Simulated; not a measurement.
# MnI2, a composed functional: a self-consistent calculation at fixed positions

Program: an electronic-structure code (development build), plane waves with its own PAW datasets. The cell is a known structure type with other elements put in, at an estimated volume. It was generated, and needn't be a real material.

## Input

Lengths are in Å, energies in eV and positions fractional. Keys for the starting density, mixing and convergence are left out.

```yaml
crystal:
  lattice:
    - [4.212256, 0.0, 0.0]
    - [-2.106128, 3.647921, 0.0]
    - [0.0, -2.431943, 6.654736]
  atoms:
    - { symbol: Mn, position: [0.0, 0.0, 0.0] }
    - { symbol: I, position: [0.25, 0.5, 0.75] }
    - { symbol: I, position: [0.75, 0.5, 0.25] }
kpoints:
  mp_grid: { grid: [5, 5, 3], shift: [0.0, 0.5, 0.5] }
magnetization:
  spin_polarized: false
scf:
  occupations: { method: fermi_dirac }
  lower_state_search: "off"
hamiltonian:
  pseudopotentials: { kind: paw }
  xc:
    exchange: { pbe: { weight: 1.0, kappa: 0.98, mu: 0.1487 } }
    correlation: pbe
basis:
  ecutwfc: 420
```

## Result

- Free energy: -18769.3285 eV per cell, -6256.4428 eV per atom (its zero depends on the PAW datasets)
- Energy extrapolated to zero smearing: -18769.1982 eV per cell
- Valence electrons: 49
- k-points at the start of the run: 24
- Spin: not polarised

Electrons near each atom are the smooth valence density's integral over a sphere (radii in Å: Mn 1.40, I 1.40). The spheres may overlap, only waves up to 11 Å⁻¹ are summed, and the values aren't ionic charges.

| Atom | Electrons |
|---|---|
| Mn 1 | 13.91 |
| I 2 | 15.00 |
| I 3 | 15.00 |

Long-wave Fourier components of the smooth valence density, as the integral over the cell of the density times exp(-iG·r), in electrons:

| h k l | d, Å | Re | Im |
|---|---|---|---|
| 0 0 1 | 6.655 | 13.7 | 0.00 |
| 0 1 -1 | 3.588 | 11.4 | 0.00 |
| 1 0 0 | 3.588 | 11.4 | 0.00 |
| 1 -1 0 | 3.588 | 11.4 | 0.00 |
| 0 1 0 | 3.426 | -11.3 | 0.00 |
| 1 0 -1 | 3.426 | -11.3 | 0.00 |
| 1 -1 1 | 3.426 | -11.3 | 0.00 |
| 0 0 2 | 3.327 | -10.9 | 0.00 |
| 0 1 -2 | 2.945 | 30.0 | 0.00 |
| 1 0 1 | 2.945 | 30.0 | 0.00 |
| 1 -1 -1 | 2.945 | 30.0 | 0.00 |
| 0 1 1 | 2.693 | 9.63 | 0.00 |
| 1 0 -2 | 2.693 | 9.63 | 0.00 |
| 1 -1 2 | 2.693 | 9.63 | 0.00 |

This state isn't known to be the ground state. Spin polarisation was switched off, and a magnetic state may lie much lower.
